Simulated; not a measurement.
# Tb2Sb2, PBE: a self-consistent calculation at fixed positions

Program: an electronic-structure code (development build), plane waves with its own PAW datasets. The cell is strained, with displaced atoms. It was generated, and needn't be a real material.

## Input

Lengths are in Å, energies in eV and positions fractional. Keys for the starting density, mixing and convergence are left out.

```yaml
crystal:
  lattice:
    - [-2.777787, -0.040609, 3.075339]
    - [3.082522, -0.044469, 3.380074]
    - [-0.00386, 6.142801, -0.085078]
  atoms:
    - { symbol: Tb, position: [0.978019, 0.007689, 0.997025], spin: 6.0 }
    - { symbol: Tb, position: [0.480242, 0.496608, 0.492796], spin: -6.0 }
    - { symbol: Sb, position: [0.006162, 0.01946, 0.48085] }
    - { symbol: Sb, position: [0.484207, 0.520884, 0.001103] }
kpoints:
  mp_grid: { grid: [5, 4, 3], shift: [0.5, 0.5, 0.0] }
magnetization:
  spin_polarized: true
scf:
  occupations: { method: fermi_dirac, width: 0.0388 }
hamiltonian:
  pseudopotentials: { kind: paw }
  xc: pbe
basis:
  ecutwfc: 420
```

## Result

- Free energy: -32860.5091 eV per cell, -8215.1273 eV per atom (its zero depends on the PAW datasets)
- Energy extrapolated to zero smearing: -32860.5040 eV per cell
- Valence electrons: 68
- k-points at the start of the run: 30
- Spin: collinear
- Total spin moment of the cell: about 0.0 μB

Electrons near each atom are the smooth valence density's integral over a sphere (radii in Å: Tb 1.40, Sb 1.40). The spheres may overlap, only waves up to 11 Å⁻¹ are summed, and the values aren't ionic charges. The spin moments are the program's own, from other spheres that don't overlap.

| Atom | Electrons | Spin moment, μB |
|---|---|---|
| Tb 1 | 16.76 | 5.83 |
| Tb 2 | 16.76 | -5.84 |
| Sb 3 | 13.35 | 0.01 |
| Sb 4 | 13.34 | -0.01 |

Long-wave Fourier components of the smooth valence density, as its integral over the cell times exp(-iG·r), in electrons:

| h k l | d, Å | Re | Im |
|---|---|---|---|
| 0 0 1 | 6.141 | 0.11 | -2.10 |
| 0 1 0 | 4.553 | 0.00 | -0.93 |
| 1 0 0 | 4.124 | 0.02 | -1.35 |
| 0 1 -1 | 3.690 | 5.93 | 2.62 |
| 0 1 1 | 3.625 | 5.62 | 1.94 |
| 1 0 -1 | 3.452 | 5.53 | 3.05 |
| 1 0 1 | 3.396 | 5.21 | 2.38 |
| 1 1 0 | 3.215 | 42.9 | 1.02 |
| 0 0 2 | 3.071 | 41.2 | 3.54 |
| 1 -1 0 | 2.920 | 39.2 | 5.93 |
| 1 1 -1 | 2.880 | 0.37 | 1.86 |
| 1 1 1 | 2.817 | 0.14 | -0.89 |
| 1 -1 -1 | 2.638 | -0.35 | 3.28 |
| 1 -1 1 | 2.636 | -0.14 | 0.71 |

This state isn't known to be the ground state. An open f shell has many self-consistent states, and a run often ends in a higher one.
